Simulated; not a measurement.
# I2Sb2S4Mn2, a composed functional: a self-consistent calculation at fixed positions

Program: an electronic-structure code (development build), plane waves with its own PAW datasets. The cell is a known structure type with other elements put in, then strained and with its atoms displaced. It was generated, and needn't be a real material.

## Input

Lengths are in Å, energies in eV and positions fractional. Keys for the starting density, mixing and convergence are left out.

```yaml
crystal:
  lattice:
    - [-0.079189, 3.834659, 0.02531]
    - [6.797245, -2.047997, -0.137876]
    - [0.417232, -0.06775, -9.714083]
  atoms:
    - { symbol: I, position: [0.371917, 0.715042, 0.925835] }
    - { symbol: I, position: [0.603191, 0.259876, 0.087295] }
    - { symbol: Sb, position: [0.292618, 0.584314, 0.31667] }
    - { symbol: Sb, position: [0.711099, 0.384307, 0.677479] }
    - { symbol: S, position: [0.05856, 0.168357, 0.745216] }
    - { symbol: S, position: [0.916182, 0.853742, 0.267309] }
    - { symbol: S, position: [0.334639, 0.702285, 0.556022] }
    - { symbol: S, position: [0.607437, 0.254979, 0.460573] }
    - { symbol: Mn, position: [0.98892, 0.994292, 0.500133] }
    - { symbol: Mn, position: [0.022797, 0.998268, 0.993923] }
kpoints:
  mp_grid: { grid: [5, 3, 2], shift: [0.0, 0.0, 0.0] }
magnetization:
  spin_polarized: false
scf:
  occupations: { method: fermi_dirac, width: 0.0126 }
  lower_state_search: "off"
hamiltonian:
  pseudopotentials: { kind: paw }
  xc: { exchange: r2scan, correlation: pbe }
basis:
  ecutwfc: 500
```

## Result

- Free energy: -39482.1661 eV per cell, -3948.2166 eV per atom (its zero depends on the PAW datasets)
- Energy extrapolated to zero smearing: -39482.1585 eV per cell
- Valence electrons: 118
- k-points at the start of the run: 16
- Spin: not polarised

Electrons near each atom are the smooth valence density's integral over a sphere (radii in Å: I 1.40, Sb 1.40, S 1.32, Mn 1.40). The spheres may overlap, only waves up to 11 Å⁻¹ are summed, and the values aren't ionic charges.

| Atom | Electrons |
|---|---|
| I 1 | 15.10 |
| I 2 | 15.12 |
| Sb 3 | 12.84 |
| Sb 4 | 13.10 |
| S 5 | 5.44 |
| S 6 | 5.27 |
| S 7 | 5.28 |
| S 8 | 5.41 |
| Mn 9 | 13.94 |
| Mn 10 | 14.02 |

Long-wave Fourier components of the smooth valence density, as its integral over the cell times exp(-iG·r), in electrons:

| h k l | d, Å | Re | Im |
|---|---|---|---|
| 0 0 1 | 9.704 | 4.82 | -0.22 |
| 0 1 0 | 6.742 | 6.08 | -2.36 |
| 0 1 1 | 5.702 | 10.4 | 1.08 |
| 0 1 -1 | 5.385 | 1.54 | 1.06 |
| 0 0 2 | 4.852 | 23.3 | -0.86 |
| 0 1 2 | 4.057 | 0.77 | 2.62 |
| 0 1 -2 | 3.829 | 53.8 | 2.63 |
| 1 -1 0 | 3.725 | 4.01 | 0.08 |
| 1 0 0 | 3.649 | 1.98 | -2.46 |
| 1 -1 -1 | 3.511 | -7.13 | 0.20 |
| 1 -1 1 | 3.445 | -1.96 | -2.94 |
| 1 0 1 | 3.421 | -14.8 | -1.54 |
| 1 0 -1 | 3.410 | -3.47 | -5.76 |
| 0 2 0 | 3.371 | -1.40 | -2.39 |

This state isn't known to be the ground state.
